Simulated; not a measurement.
# N, PBE: a self-consistent calculation at fixed positions

Program: an electronic-structure code (development build), plane waves with its own PAW datasets. The system is an isolated atom, molecule or cluster in a periodic box.

## Input

Lengths are in Å, energies in eV and positions fractional. Keys for the starting density, mixing and convergence are left out.

```yaml
crystal:
  lattice:
    - [6.33982, 0.0, 0.0]
    - [0.0, 5.6323, 0.0]
    - [0.0, 0.0, 7.416499]
  atoms:
    - { symbol: "N", position: [0.909121, 0.302732, 0.98028] }
kpoints:
  mp_grid: { grid: [1, 1, 1], shift: [0.0, 0.0, 0.0] }
magnetization:
  spin_polarized: false
scf:
  occupations: { method: fermi_dirac }
  lower_state_search: "off"
hamiltonian:
  pseudopotentials: { kind: paw }
  xc: pbe
basis:
  ecutwfc: 420
```

## Result

- Free energy: -376.0049 eV per cell, -376.0049 eV per atom (its zero depends on the PAW datasets)
- Energy extrapolated to zero smearing: -375.7970 eV per cell
- Valence electrons: 5
- k-points at the start of the run: 1
- Spin: not polarised

Electrons near each atom are the smooth valence density's integral over a sphere (radii in Å: N 1.02). The spheres may overlap, only waves up to 11 Å⁻¹ are summed, and the values aren't ionic charges.

| Atom | Electrons |
|---|---|
| N 1 | 3.99 |

Long-wave Fourier components of the smooth valence density, as its integral over the cell times exp(-iG·r), in electrons:

| h k l | d, Å | Re | Im |
|---|---|---|---|
| 0 0 1 | 7.417 | 4.56 | 0.57 |
| 1 0 0 | 6.340 | 3.75 | 2.41 |
| 0 1 0 | 5.632 | -1.41 | -4.10 |
| 1 0 1 | 4.819 | 3.16 | 2.63 |
| 1 0 -1 | 4.819 | 3.71 | 1.78 |
| 0 1 1 | 4.486 | -0.82 | -3.92 |
| 0 1 -1 | 4.486 | -1.76 | -3.59 |
| 1 1 0 | 4.211 | 0.92 | -3.78 |
| 1 -1 0 | 4.211 | -3.05 | 2.41 |
| 0 0 2 | 3.708 | 3.51 | 0.89 |
| 1 1 1 | 3.662 | 1.28 | -3.37 |
| 1 1 -1 | 3.662 | 0.42 | -3.58 |
| 1 -1 1 | 3.662 | -3.08 | 1.87 |
| 1 -1 -1 | 3.662 | -2.53 | 2.57 |

This state isn't known to be the ground state.
